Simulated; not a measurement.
# Zr4Re8, r2SCAN: a self-consistent calculation at fixed positions

Program: an electronic-structure code (development build), plane waves with its own PAW datasets. The cell matches entry 1539258 of the Crystallography Open Database, at 1.041 times its volume per atom.

## Input

Lengths are in Å, energies in eV and positions fractional. Keys for the starting density, mixing and convergence are left out.

```yaml
crystal:
  lattice:
    - [5.332326, 0.0, 0.0]
    - [-2.666163, 4.61793, 0.0]
    - [0.0, 0.0, 8.7095]
  atoms:
    - { symbol: Zr, position: [0.3333, 0.6667, 0.058] }
    - { symbol: Zr, position: [0.6666, 0.3333, 0.558] }
    - { symbol: Zr, position: [0.3333, 0.6667, 0.442] }
    - { symbol: Zr, position: [0.6667, 0.3334, 0.942] }
    - { symbol: Re, position: [0.833, 0.666, 0.25] }
    - { symbol: Re, position: [0.167, 0.833, 0.75] }
    - { symbol: Re, position: [0.334, 0.167, 0.25] }
    - { symbol: Re, position: [0.167, 0.334, 0.75] }
    - { symbol: Re, position: [0.833, 0.167, 0.25] }
    - { symbol: Re, position: [0.666, 0.833, 0.75] }
    - { symbol: Re, position: [0.0, 0.0, 0.0] }
    - { symbol: Re, position: [0.0, 0.0, 0.5] }
kpoints:
  mp_grid: { grid: [4, 4, 2], shift: [0.0, 0.0, 0.5] }
magnetization:
  spin_polarized: false
scf:
  occupations: { method: fermi_dirac }
  lower_state_search: "off"
hamiltonian:
  pseudopotentials: { kind: paw }
  xc: r2scan
basis:
  ecutwfc: 500
```

## Result

- Free energy: -103831.4350 eV per cell, -8652.6196 eV per atom (its zero depends on the PAW datasets)
- Energy extrapolated to zero smearing: -103831.2591 eV per cell
- Valence electrons: 168
- k-points at the start of the run: 10
- Spin: not polarised

Electrons near each atom are the smooth valence density's integral over a sphere (radii in Å: Zr 1.40, Re 1.40). The spheres may overlap, only waves up to 11 Å⁻¹ are summed, and the values aren't ionic charges.

| Atom | Electrons |
|---|---|
| Zr 1 | 9.93 |
| Zr 2 | 9.93 |
| Zr 3 | 9.93 |
| Zr 4 | 9.93 |
| Re 5 | 13.84 |
| Re 6 | 13.84 |
| Re 7 | 13.84 |
| Re 8 | 13.84 |
| Re 9 | 13.84 |
| Re 10 | 13.84 |
| Re 11 | 13.85 |
| Re 12 | 13.85 |

Long-wave Fourier components of the smooth valence density, as its integral over the cell times exp(-iG·r), in electrons:

| h k l | d, Å | Re | Im |
|---|---|---|---|
| 0 1 0 | 4.618 | 17.0 | 0.00 |
| 1 0 0 | 4.618 | 17.0 | 0.00 |
| 1 -1 0 | 4.618 | 17.0 | -0.01 |
| 0 0 2 | 4.355 | -19.8 | 0.00 |
| 0 1 1 | 4.080 | -8.85 | 0.00 |
| 0 1 -1 | 4.080 | 8.84 | 0.00 |
| 1 0 1 | 4.080 | 8.85 | 0.00 |
| 1 0 -1 | 4.080 | -8.84 | 0.00 |
| 1 -1 1 | 4.080 | -8.84 | 0.00 |
| 1 -1 -1 | 4.080 | 8.84 | 0.00 |
| 0 1 2 | 3.168 | -0.42 | 0.00 |
| 0 1 -2 | 3.168 | -0.41 | 0.00 |
| 1 0 2 | 3.168 | -0.42 | 0.00 |
| 1 0 -2 | 3.168 | -0.41 | 0.00 |

This state isn't known to be the ground state.
